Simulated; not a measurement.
# Tl3Y3Mg3, a composed functional: a self-consistent calculation at fixed positions

Program: an electronic-structure code (development build), plane waves with its own PAW datasets. The cell matches entry 7222790 of the Crystallography Open Database, at 0.977 times its volume per atom.

## Input

Lengths are in Å, energies in eV and positions fractional. Keys for the starting density, mixing and convergence are left out.

```yaml
crystal:
  lattice:
    - [3.723301, 6.448946, 0.0]
    - [-3.723301, 6.448946, 0.0]
    - [0.0, 0.0, 4.562718]
  atoms:
    - { symbol: Tl, position: [0.3333, 0.3334, 0.5] }
    - { symbol: Tl, position: [0.6667, 0.6666, 0.5] }
    - { symbol: "Y", position: [0.5712, 0.4288, 0.0] }
    - { symbol: "Y", position: [0.4288, 0.0, 0.0] }
    - { symbol: "Y", position: [0.0, 0.5712, 0.0] }
    - { symbol: Tl, position: [0.0, 0.0, 0.0] }
    - { symbol: Mg, position: [0.2442, 0.7558, 0.5] }
    - { symbol: Mg, position: [0.7558, 0.0, 0.5] }
    - { symbol: Mg, position: [0.0, 0.2442, 0.5] }
kpoints:
  mp_grid: { grid: [3, 3, 4], shift: [0.0, 0.0, 0.0] }
magnetization:
  spin_polarized: false
scf:
  occupations: { method: fermi_dirac, width: 0.0486 }
  lower_state_search: "off"
hamiltonian:
  pseudopotentials: { kind: paw }
  xc: { exchange: { rpw86: 0.73, slater: 0.27 }, correlation: pbe }
basis:
  ecutwfc: 420
```

## Result

- Free energy: -51473.9583 eV per cell, -5719.3287 eV per atom (its zero depends on the PAW datasets)
- Energy extrapolated to zero smearing: -51473.9459 eV per cell
- Valence electrons: 102
- k-points at the start of the run: 12
- Spin: not polarised

Electrons near each atom are the smooth valence density's integral over a sphere (radii in Å: Tl 1.40, Y 1.40, Mg 1.40). The spheres may overlap, only waves up to 11 Å⁻¹ are summed, and the values aren't ionic charges.

| Atom | Electrons |
|---|---|
| Tl 1 | 11.55 |
| Tl 2 | 11.55 |
| Y 3 | 8.83 |
| Y 4 | 8.83 |
| Y 5 | 8.83 |
| Tl 6 | 11.51 |
| Mg 7 | 9.02 |
| Mg 8 | 9.02 |
| Mg 9 | 9.02 |

Long-wave Fourier components of the smooth valence density, as its integral over the cell times exp(-iG·r), in electrons:

| h k l | d, Å | Re | Im |
|---|---|---|---|
| 0 1 0 | 6.449 | 2.38 | 0.00 |
| 1 1 0 | 6.449 | 2.39 | 0.00 |
| 1 0 0 | 6.449 | 2.39 | 0.00 |
| 0 0 1 | 4.563 | -12.0 | 0.00 |
| 0 1 1 | 3.725 | 3.43 | 0.00 |
| 0 1 -1 | 3.725 | 3.43 | 0.00 |
| 1 1 1 | 3.725 | 3.42 | 0.00 |
| 1 1 -1 | 3.725 | 3.42 | 0.00 |
| 1 0 1 | 3.725 | 3.42 | 0.00 |
| 1 0 -1 | 3.725 | 3.42 | 0.00 |
| 1 2 0 | 3.723 | 10.7 | 4.30 |
| 1 -1 0 | 3.723 | 10.7 | 4.30 |
| 2 1 0 | 3.723 | 10.7 | -4.30 |
| 0 2 0 | 3.224 | 5.31 | 0.00 |

This state isn't known to be the ground state.
